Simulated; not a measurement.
# Li2B2C8N8, PBE: a self-consistent calculation at fixed positions

Program: an electronic-structure code (development build), plane waves with its own PAW datasets. The cell is strained, with displaced atoms. It was generated, and needn't be a real material.

## Input

Lengths are in Å, energies in eV and positions fractional. Keys for the starting density, mixing and convergence are left out.

```yaml
crystal:
  lattice:
    - [10.967679, -0.013009, -0.173728]
    - [-0.006505, 5.47955, -0.051798]
    - [-0.086864, -0.051798, 5.659421]
  atoms:
    - { symbol: Li, position: [0.251421, 0.498409, 0.506604] }
    - { symbol: Li, position: [0.7485, 0.504104, 0.50069] }
    - { symbol: B, position: [0.998939, 0.997534, 0.007896] }
    - { symbol: B, position: [0.500164, 0.996564, 0.00635] }
    - { symbol: C, position: [0.410397, 0.164848, 0.163209] }
    - { symbol: C, position: [0.918565, 0.169238, 0.16737] }
    - { symbol: C, position: [0.082134, 0.165472, 0.827968] }
    - { symbol: C, position: [0.581113, 0.16645, 0.837126] }
    - { symbol: C, position: [0.087765, 0.831369, 0.165531] }
    - { symbol: C, position: [0.581972, 0.832485, 0.168436] }
    - { symbol: C, position: [0.415471, 0.839427, 0.83379] }
    - { symbol: C, position: [0.915359, 0.83202, 0.835995] }
    - { symbol: "N", position: [0.351366, 0.287526, 0.286665] }
    - { symbol: "N", position: [0.857901, 0.279807, 0.28131] }
    - { symbol: "N", position: [0.144349, 0.279765, 0.711682] }
    - { symbol: "N", position: [0.646275, 0.289702, 0.717374] }
    - { symbol: "N", position: [0.144282, 0.710673, 0.290045] }
    - { symbol: "N", position: [0.640511, 0.708905, 0.291138] }
    - { symbol: "N", position: [0.356899, 0.712972, 0.709608] }
    - { symbol: "N", position: [0.855895, 0.713175, 0.712264] }
kpoints:
  mp_grid: { grid: [2, 4, 3], shift: [0.0, 0.0, 0.5] }
magnetization:
  spin_polarized: false
scf:
  occupations: { method: fermi_dirac }
  lower_state_search: "off"
hamiltonian:
  pseudopotentials: { kind: paw }
  xc: pbe
basis:
  ecutwfc: 420
```

## Result

- Free energy: -5800.5832 eV per cell, -290.0292 eV per atom (its zero depends on the PAW datasets)
- Energy extrapolated to zero smearing: -5800.5832 eV per cell
- Valence electrons: 84
- k-points at the start of the run: 14
- Spin: not polarised

Electrons near each atom are the smooth valence density's integral over a sphere (radii in Å: Li 1.40, B 1.15, C 1.06, N 1.02). The spheres may overlap, only waves up to 11 Å⁻¹ are summed, and the values aren't ionic charges.

| Atom | Electrons |
|---|---|
| Li 1 | 3.29 |
| Li 2 | 3.22 |
| B 3 | 3.81 |
| B 4 | 3.89 |
| C 5 | 4.66 |
| C 6 | 4.94 |
| C 7 | 4.69 |
| C 8 | 4.50 |
| C 9 | 4.79 |
| C 10 | 4.76 |
| C 11 | 4.77 |
| C 12 | 4.83 |
| N 13 | 5.25 |
| N 14 | 5.40 |
| N 15 | 5.29 |
| N 16 | 5.14 |
| N 17 | 5.32 |
| N 18 | 5.28 |
| N 19 | 5.29 |
| N 20 | 5.35 |

Long-wave Fourier components of the smooth valence density, as its integral over the cell times exp(-iG·r), in electrons:

| h k l | d, Å | Re | Im |
|---|---|---|---|
| 1 0 0 | 10.964 | 0.07 | -0.43 |
| 0 0 1 | 5.657 | 4.64 | -0.09 |
| 2 0 0 | 5.482 | 4.00 | 0.15 |
| 0 1 0 | 5.479 | 4.71 | -0.01 |
| 1 0 -1 | 5.092 | 0.23 | 0.30 |
| 1 0 1 | 4.964 | -0.28 | 0.15 |
| 1 -1 0 | 4.907 | 0.36 | 0.18 |
| 1 1 0 | 4.896 | 0.02 | -0.69 |
| 2 0 -1 | 3.999 | 15.5 | 0.50 |
| 0 1 -1 | 3.973 | 15.4 | -0.40 |
| 0 1 1 | 3.899 | 15.2 | -0.45 |
| 2 -1 0 | 3.881 | 14.9 | 0.00 |
| 2 0 1 | 3.877 | 15.0 | 0.19 |
| 2 1 0 | 3.870 | 15.2 | 0.74 |

This state isn't known to be the ground state.
